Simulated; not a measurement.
# NGeCa3, a composed functional: a self-consistent calculation at fixed positions

Program: an electronic-structure code (development build), plane waves with its own PAW datasets. The cell is a slab in vacuum. It was generated, and needn't be a real material.

## Input

Lengths are in Å, energies in eV and positions fractional. Keys for the starting density, mixing and convergence are left out.

```yaml
crystal:
  lattice:
    - [4.670233, 0.0, 0.0]
    - [-0.420484, -4.755886, 0.0]
    - [0.0, 0.0, 16.560005]
  atoms:
    - { symbol: "N", position: [0.512747, 0.517517, 0.230941] }
    - { symbol: Ge, position: [0.021703, 0.066571, 0.08101] }
    - { symbol: Ca, position: [0.522703, 0.004104, 0.213502] }
    - { symbol: Ca, position: [0.000547, 0.545754, 0.211921] }
    - { symbol: Ca, position: [0.5072, 0.575913, 0.076106] }
kpoints:
  mp_grid: { grid: [4, 4, 1], shift: [0.5, 0.0, 0.0] }
magnetization:
  spin_polarized: false
scf:
  occupations: { method: gaussian, width: 0.0305 }
  lower_state_search: "off"
hamiltonian:
  pseudopotentials: { kind: paw }
  xc: { exchange: rpw86, correlation: none }
basis:
  ecutwfc: 420
```

## Result

- Free energy: -10108.5502 eV per cell, -2021.7100 eV per atom (its zero depends on the PAW datasets)
- Energy extrapolated to zero smearing: -10108.5470 eV per cell
- Valence electrons: 49
- k-points at the start of the run: 8
- Spin: not polarised

Electrons near each atom are the smooth valence density's integral over a sphere (radii in Å: N 1.02, Ge 1.40, Ca 1.40). The spheres may overlap, only waves up to 11 Å⁻¹ are summed, and the values aren't ionic charges.

| Atom | Electrons |
|---|---|
| N 1 | 4.71 |
| Ge 2 | 12.77 |
| Ca 3 | 8.59 |
| Ca 4 | 8.62 |
| Ca 5 | 8.44 |

Long-wave Fourier components of the smooth valence density, as its integral over the cell times exp(-iG·r), in electrons:

| h k l | d, Å | Re | Im |
|---|---|---|---|
| 0 0 1 | 16.560 | 25.8 | -35.1 |
| 0 0 2 | 8.280 | -8.68 | -28.0 |
| 0 0 3 | 5.520 | -10.6 | -3.73 |
| 0 1 0 | 4.756 | -0.04 | 1.00 |
| 1 0 0 | 4.652 | -0.14 | 0.11 |
| 0 1 1 | 4.571 | 4.82 | 1.36 |
| 0 1 -1 | 4.571 | 1.66 | -2.80 |
| 1 0 1 | 4.479 | 4.13 | 1.39 |
| 1 0 -1 | 4.479 | 2.67 | -3.07 |
| 0 0 4 | 4.140 | 4.58 | -3.28 |
| 0 1 2 | 4.124 | 5.64 | -5.52 |
| 0 1 -2 | 4.124 | 6.32 | 0.14 |
| 1 0 2 | 4.056 | 5.74 | -4.92 |
| 1 0 -2 | 4.056 | 6.81 | 1.24 |

This state isn't known to be the ground state.
